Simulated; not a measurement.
# TbSe2K, PBE: a self-consistent calculation at fixed positions

Program: an electronic-structure code (development build), plane waves with its own PAW datasets. The cell is a known structure type with other elements put in, then strained and with its atoms displaced. It was generated, and needn't be a real material.

## Input

Lengths are in Å, energies in eV and positions fractional. Keys for the starting density, mixing and convergence are left out.

```yaml
crystal:
  lattice:
    - [2.046484, 3.543129, -0.004769]
    - [-2.046767, 3.543293, -0.003126]
    - [-2.049744, 1.172631, 7.633473]
  atoms:
    - { symbol: Tb, position: [0.507835, 0.992363, 0.468725] }
    - { symbol: Se, position: [0.243505, 0.538644, 0.693761] }
    - { symbol: Se, position: [0.778232, 0.440609, 0.297789] }
    - { symbol: K, position: [0.005907, 0.949361, 0.038871] }
kpoints:
  mp_grid: { grid: [5, 5, 3], shift: [0.0, 0.5, 0.5] }
magnetization:
  spin_polarized: false
scf:
  occupations: { method: fermi_dirac }
  lower_state_search: "off"
hamiltonian:
  pseudopotentials: { kind: paw }
  xc: pbe
basis:
  ecutwfc: 420
```

## Result

- Free energy: -22420.6211 eV per cell, -5605.1553 eV per atom (its zero depends on the PAW datasets)
- Energy extrapolated to zero smearing: -22420.2245 eV per cell
- Valence electrons: 60
- k-points at the start of the run: 38
- Spin: not polarised

Electrons near each atom are the smooth valence density's integral over a sphere (radii in Å: Tb 1.40, Se 1.40, K 1.40). The spheres may overlap, only waves up to 11 Å⁻¹ are summed, and the values aren't ionic charges.

| Atom | Electrons |
|---|---|
| Tb 1 | 16.93 |
| Se 2 | 15.01 |
| Se 3 | 15.28 |
| K 4 | 7.88 |

Long-wave Fourier components of the smooth valence density, as the integral over the cell of the density times exp(-iG·r), in electrons:

| h k l | d, Å | Re | Im |
|---|---|---|---|
| 0 0 1 | 7.634 | -18.9 | -5.49 |
| 0 0 2 | 3.817 | -2.05 | 1.33 |
| 1 1 0 | 3.503 | -2.63 | 1.54 |
| 0 1 1 | 3.503 | -6.36 | -2.62 |
| 1 0 0 | 3.502 | -4.54 | 0.29 |
| 1 0 -1 | 3.388 | -5.17 | 0.25 |
| 0 1 0 | 3.386 | -4.46 | 0.90 |
| 1 1 1 | 3.383 | -5.37 | 2.11 |
| 1 1 -1 | 3.016 | 34.8 | -0.31 |
| 0 1 2 | 3.013 | 36.1 | 6.57 |
| 1 0 1 | 3.011 | 36.3 | -0.52 |
| 1 0 -2 | 2.806 | 5.03 | 5.45 |
| 0 1 -1 | 2.804 | 5.47 | 4.60 |
| 1 1 2 | 2.800 | 3.60 | -4.69 |

This state isn't known to be the ground state. Spin polarisation was switched off, and a magnetic state may lie much lower.
